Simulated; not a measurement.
# F6GeNb, revPBE0: a self-consistent calculation at fixed positions

Program: an electronic-structure code (development build), plane waves with its own PAW datasets. The cell is a known structure type with other elements put in, at an estimated volume. It was generated, and needn't be a real material.

## Input

Lengths are in Å, energies in eV and positions fractional. Keys for the starting density, mixing and convergence are left out.

```yaml
crystal:
  lattice:
    - [3.366876, 1.943867, 2.208867]
    - [-3.366876, 1.943867, 2.208867]
    - [0.0, -3.887734, 2.208867]
  atoms:
    - { symbol: F, position: [0.269, 0.269, 0.918] }
    - { symbol: F, position: [0.918, 0.269, 0.269] }
    - { symbol: F, position: [0.269, 0.918, 0.269] }
    - { symbol: F, position: [0.731, 0.731, 0.082] }
    - { symbol: F, position: [0.082, 0.731, 0.731] }
    - { symbol: F, position: [0.731, 0.082, 0.731] }
    - { symbol: Ge, position: [0.0, 0.0, 0.0] }
    - { symbol: Nb, position: [0.5, 0.5, 0.5] }
kpoints:
  mp_grid: { grid: [3, 3, 3], shift: [0, 0, 0] }
magnetization:
  spin_polarized: false
scf:
  occupations: { method: fermi_dirac, width: 0.0925 }
hamiltonian:
  pseudopotentials: { kind: paw }
  xc: revpbe0
basis:
  ecutwfc: 420
```

## Result

The hybrid ran on the mesh above. Its free energy and density were then corrected to a 4×4×4 mesh, by adding the change that a revPBE run showed between the two meshes.

- Free energy: -13709.3557 eV per cell, -1713.6695 eV per atom (its zero depends on the PAW datasets)
- Valence electrons: 69
- k-points at the start of the run: 6
- Spin: not polarised

Electrons near each atom are the smooth valence density's integral over a sphere (radii in Å: F 0.96, Ge 1.40, Nb 1.40). The spheres may overlap, only waves up to 11 Å⁻¹ are summed, and the values aren't ionic charges.

| Atom | Electrons |
|---|---|
| F 1 | 6.88 |
| F 2 | 6.88 |
| F 3 | 6.88 |
| F 4 | 6.88 |
| F 5 | 6.88 |
| F 6 | 6.88 |
| Ge 7 | 17.52 |
| Nb 8 | 10.81 |

Long-wave Fourier components of the smooth valence density, as its integral over the cell times exp(-iG·r), in electrons:

| h k l | d, Å | Re | Im |
|---|---|---|---|
| 0 0 1 | 4.378 | 9.97 | 0.00 |
| 0 1 0 | 4.378 | 9.97 | 0.00 |
| 1 0 0 | 4.378 | 9.97 | 0.00 |
| 0 1 -1 | 3.367 | 15.4 | 0.00 |
| 1 0 -1 | 3.367 | 15.4 | 0.00 |
| 1 -1 0 | 3.367 | 15.4 | 0.00 |
| 0 1 1 | 2.881 | 13.5 | 0.00 |
| 1 0 1 | 2.881 | 13.5 | 0.00 |
| 1 1 0 | 2.881 | 13.5 | 0.00 |
| 1 1 -1 | 2.669 | 13.1 | 0.00 |
| 1 -1 1 | 2.669 | 13.1 | 0.00 |
| 1 -1 -1 | 2.669 | 13.1 | 0.00 |
| 1 1 1 | 2.209 | -22.0 | 0.00 |
| 0 0 2 | 2.189 | -0.27 | 0.00 |

This state isn't known to be the ground state.
